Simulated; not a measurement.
# OsBaGeH, PBE: a self-consistent calculation at fixed positions

Program: an electronic-structure code (development build), plane waves with its own PAW datasets. The cell is a known structure type with other elements put in, then strained and with its atoms displaced. It was generated, and needn't be a real material.

## Input

Lengths are in Å, energies in eV and positions fractional. Keys for the starting density, mixing and convergence are left out.

```yaml
crystal:
  lattice:
    - [2.145948, 3.622524, -0.018047]
    - [-2.130103, 3.613376, -0.024222]
    - [0.007435, -0.029384, 5.227261]
  atoms:
    - { symbol: Os, position: [0.69421, 0.628301, 0.584663] }
    - { symbol: Ba, position: [0.020178, 0.959983, 0.011873] }
    - { symbol: Ge, position: [0.334721, 0.36014, 0.472482] }
    - { symbol: H, position: [0.672294, 0.672988, 0.861588] }
kpoints:
  mp_grid: { grid: [5, 5, 4], shift: [0.0, 0.0, 0.0] }
magnetization:
  spin_polarized: false
scf:
  occupations: { method: fermi_dirac }
  lower_state_search: "off"
hamiltonian:
  pseudopotentials: { kind: paw }
  xc: pbe
basis:
  ecutwfc: 420
```

## Result

- Free energy: -21644.6402 eV per cell, -5411.1600 eV per atom (its zero depends on the PAW datasets)
- Energy extrapolated to zero smearing: -21644.5980 eV per cell
- Valence electrons: 41
- k-points at the start of the run: 51
- Spin: not polarised

Electrons near each atom are the smooth valence density's integral over a sphere (radii in Å: Os 1.40, Ba 1.40, Ge 1.40, H 0.66). The spheres may overlap, only waves up to 11 Å⁻¹ are summed, and the values aren't ionic charges.

| Atom | Electrons |
|---|---|
| Os 1 | 15.11 |
| Ba 2 | 7.43 |
| Ge 3 | 13.23 |
| H 4 | 0.90 |

Long-wave Fourier components of the smooth valence density, as its integral over the cell times exp(-iG·r), in electrons:

| h k l | d, Å | Re | Im |
|---|---|---|---|
| 0 0 1 | 5.227 | -16.1 | 4.84 |
| 1 0 0 | 3.688 | -4.84 | 1.10 |
| 0 1 0 | 3.674 | -10.2 | 1.48 |
| 1 1 0 | 3.618 | -4.16 | 0.26 |
| 1 0 -1 | 3.018 | 17.1 | 2.11 |
| 0 1 -1 | 3.018 | 19.7 | 5.67 |
| 1 0 1 | 3.009 | 4.40 | -0.43 |
| 0 1 1 | 2.994 | 9.53 | 0.28 |
| 1 1 -1 | 2.991 | 3.54 | 0.13 |
| 1 1 1 | 2.959 | 15.8 | -3.94 |
| 0 0 2 | 2.614 | 14.3 | -3.47 |
| 0 1 -2 | 2.138 | -10.4 | -4.72 |
| 1 -1 0 | 2.138 | 14.5 | -1.53 |
| 1 0 -2 | 2.136 | -9.70 | -3.81 |

This state isn't known to be the ground state.
